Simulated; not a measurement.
# Ir4Sn4, a composed functional: a self-consistent calculation at fixed positions

Program: an electronic-structure code (development build), plane waves with its own PAW datasets. The cell is a known structure type with other elements put in, at an estimated volume. It was generated, and needn't be a real material.

## Input

Lengths are in Å, energies in eV and positions fractional. Keys for the starting density, mixing and convergence are left out.

```yaml
crystal:
  lattice:
    - [6.739571, 0.0, 0.0]
    - [0.0, 6.020655, 0.0]
    - [0.0, 0.0, 3.744802]
  atoms:
    - { symbol: Ir, position: [0.192, 0.01, 0.25] }
    - { symbol: Ir, position: [0.808, 0.99, 0.75] }
    - { symbol: Ir, position: [0.692, 0.49, 0.75] }
    - { symbol: Ir, position: [0.308, 0.51, 0.25] }
    - { symbol: Sn, position: [0.59, 0.185, 0.25] }
    - { symbol: Sn, position: [0.41, 0.815, 0.75] }
    - { symbol: Sn, position: [0.09, 0.315, 0.75] }
    - { symbol: Sn, position: [0.91, 0.685, 0.25] }
kpoints:
  mp_grid: { grid: [3, 3, 5], shift: [0.0, 0.0, 0.0] }
magnetization:
  spin_polarized: false
scf:
  occupations: { method: fermi_dirac }
  lower_state_search: "off"
hamiltonian:
  pseudopotentials: { kind: paw }
  xc: { exchange: { rpw86: 0.6, rpbe: 0.4 }, correlation: pbe }
basis:
  ecutwfc: 420
```

## Result

- Free energy: -72176.4071 eV per cell, -9022.0509 eV per atom (its zero depends on the PAW datasets)
- Energy extrapolated to zero smearing: -72176.3250 eV per cell
- Valence electrons: 124
- k-points at the start of the run: 12
- Spin: not polarised

Electrons near each atom are the smooth valence density's integral over a sphere (radii in Å: Ir 1.40, Sn 1.40). The spheres may overlap, only waves up to 11 Å⁻¹ are summed, and the values aren't ionic charges.

| Atom | Electrons |
|---|---|
| Ir 1 | 16.01 |
| Ir 2 | 16.01 |
| Ir 3 | 16.01 |
| Ir 4 | 16.01 |
| Sn 5 | 12.48 |
| Sn 6 | 12.48 |
| Sn 7 | 12.48 |
| Sn 8 | 12.48 |

Long-wave Fourier components of the smooth valence density, as the integral over the cell of the density times exp(-iG·r), in electrons:

| h k l | d, Å | Re | Im |
|---|---|---|---|
| 1 1 0 | 4.490 | 4.61 | 0.00 |
| 1 -1 0 | 4.490 | 4.61 | 0.00 |
| 2 0 0 | 3.370 | -17.9 | 0.00 |
| 1 0 1 | 3.273 | -21.6 | 0.00 |
| 1 0 -1 | 3.273 | 21.6 | 0.00 |
| 0 2 0 | 3.010 | 17.4 | 0.00 |
| 2 1 0 | 2.941 | -28.1 | 0.00 |
| 2 -1 0 | 2.941 | 28.1 | 0.00 |
| 1 1 1 | 2.876 | 23.4 | 0.00 |
| 1 1 -1 | 2.876 | -23.4 | 0.00 |
| 1 -1 1 | 2.876 | -23.4 | 0.00 |
| 1 -1 -1 | 2.876 | 23.4 | 0.00 |
| 1 2 0 | 2.749 | 7.53 | 0.00 |
| 1 -2 0 | 2.749 | -7.53 | 0.00 |

This state isn't known to be the ground state.
